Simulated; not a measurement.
# YTe, PBE: a self-consistent calculation at fixed positions

Program: an electronic-structure code (development build), plane waves with its own PAW datasets. The cell is a known structure type with other elements put in, then strained and with its atoms displaced. It was generated, and needn't be a real material.

## Input

Lengths are in Å, energies in eV and positions fractional. Keys for the starting density, mixing and convergence are left out.

```yaml
crystal:
  lattice:
    - [3.826106, 0.003257, 0.005693]
    - [0.003257, 3.815042, -0.004015]
    - [0.005693, -0.004015, 3.824244]
  atoms:
    - { symbol: "Y", position: [0.009825, 0.958858, 0.081996] }
    - { symbol: Te, position: [0.586907, 0.500188, 0.521691] }
kpoints:
  mp_grid: { grid: [5, 5, 5], shift: [0.5, 0.0, 0.5] }
magnetization:
  spin_polarized: false
scf:
  occupations: { method: fermi_dirac }
  lower_state_search: "off"
hamiltonian:
  pseudopotentials: { kind: paw }
  xc: pbe
basis:
  ecutwfc: 420
```

## Result

- Free energy: -10830.8360 eV per cell, -5415.4180 eV per atom (its zero depends on the PAW datasets)
- Energy extrapolated to zero smearing: -10830.8009 eV per cell
- Valence electrons: 27
- k-points at the start of the run: 63
- Spin: not polarised

Electrons near each atom are the smooth valence density's integral over a sphere (radii in Å: Y 1.40, Te 1.40). The spheres may overlap, only waves up to 11 Å⁻¹ are summed, and the values aren't ionic charges.

| Atom | Electrons |
|---|---|
| Y 1 | 8.88 |
| Te 2 | 14.23 |

Long-wave Fourier components of the smooth valence density, as its integral over the cell times exp(-iG·r), in electrons:

| h k l | d, Å | Re | Im |
|---|---|---|---|
| 1 0 0 | 3.826 | -3.02 | 5.53 |
| 0 0 1 | 3.824 | -5.45 | -1.78 |
| 0 1 0 | 3.815 | -4.88 | 1.74 |
| 1 0 1 | 2.709 | 10.5 | -7.91 |
| 1 1 0 | 2.704 | 11.8 | -3.52 |
| 0 1 -1 | 2.704 | 11.7 | 4.36 |
| 1 0 -1 | 2.701 | 11.9 | -1.37 |
| 1 -1 0 | 2.699 | 11.6 | -5.85 |
| 0 1 1 | 2.698 | 12.9 | -2.33 |
| 1 -1 1 | 2.209 | -2.95 | 1.72 |
| 1 1 1 | 2.208 | -2.00 | 3.18 |
| 1 1 -1 | 2.207 | -3.57 | 4.86 |
| 1 -1 -1 | 2.201 | -2.83 | 3.30 |
| 2 0 0 | 1.913 | 5.18 | -5.26 |

This state isn't known to be the ground state.
